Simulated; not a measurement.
# F6MnHf2Na, a composed functional: a self-consistent calculation at fixed positions

Program: an electronic-structure code (development build), plane waves with its own PAW datasets. The cell is a known structure type with other elements put in, at an estimated volume. It was generated, and needn't be a real material.

## Input

Lengths are in Å, energies in eV and positions fractional. Keys for the starting density, mixing and convergence are left out.

```yaml
crystal:
  lattice:
    - [0.0, 5.366645, 0.0]
    - [5.366645, 0.0, 0.0]
    - [2.683323, 2.683323, -3.928584]
  atoms:
    - { symbol: F, position: [0.231, 0.231, 0.538] }
    - { symbol: F, position: [0.769, 0.769, 0.462] }
    - { symbol: Mn, position: [0.0, 0.0, 0.0] }
    - { symbol: Hf, position: [0.75, 0.25, 0.5] }
    - { symbol: Hf, position: [0.25, 0.75, 0.5] }
    - { symbol: F, position: [0.221, 0.221, 0.0] }
    - { symbol: F, position: [0.221, 0.779, 0.0] }
    - { symbol: F, position: [0.779, 0.779, 0.0] }
    - { symbol: F, position: [0.779, 0.221, 0.0] }
    - { symbol: Na, position: [0.5, 0.5, 0.0] }
kpoints:
  mp_grid: { grid: [4, 4, 5], shift: [0.0, 0.0, 0.5] }
magnetization:
  spin_polarized: false
scf:
  occupations: { method: fermi_dirac }
  lower_state_search: "off"
hamiltonian:
  pseudopotentials: { kind: paw }
  xc: { exchange: r2scan, correlation: pbe }
basis:
  ecutwfc: 500
```

## Result

- Free energy: -41706.7134 eV per cell, -4170.6713 eV per atom (its zero depends on the PAW datasets)
- Energy extrapolated to zero smearing: -41706.6089 eV per cell
- Valence electrons: 118
- k-points at the start of the run: 27
- Spin: not polarised

Electrons near each atom are the smooth valence density's integral over a sphere (radii in Å: F 0.96, Mn 1.40, Hf 1.40, Na 1.40). The spheres may overlap, only waves up to 11 Å⁻¹ are summed, and the values aren't ionic charges.

| Atom | Electrons |
|---|---|
| F 1 | 6.83 |
| F 2 | 6.83 |
| Mn 3 | 19.01 |
| Hf 4 | 23.70 |
| Hf 5 | 23.70 |
| F 6 | 6.89 |
| F 7 | 6.89 |
| F 8 | 6.89 |
| F 9 | 6.89 |
| Na 10 | 8.96 |

Long-wave Fourier components of the smooth valence density, as its integral over the cell times exp(-iG·r), in electrons:

| h k l | d, Å | Re | Im |
|---|---|---|---|
| 0 1 0 | 4.432 | 10.8 | 0.00 |
| 1 0 0 | 4.432 | 10.8 | 0.00 |
| 0 1 1 | 4.432 | 10.8 | 0.00 |
| 1 0 1 | 4.432 | 10.8 | 0.00 |
| 0 0 1 | 3.929 | -8.45 | 0.00 |
| 1 1 1 | 3.795 | -7.70 | 0.00 |
| 1 -1 0 | 3.795 | -7.70 | 0.00 |
| 1 1 0 | 2.729 | 39.4 | 0.00 |
| 1 -1 1 | 2.729 | 39.4 | 0.00 |
| 1 -1 -1 | 2.729 | 39.4 | 0.00 |
| 1 1 2 | 2.729 | 39.4 | 0.00 |
| 0 2 1 | 2.683 | 39.2 | 0.00 |
| 2 0 1 | 2.683 | 39.2 | 0.00 |
| 0 1 2 | 2.354 | 3.04 | 0.00 |

This state isn't known to be the ground state.
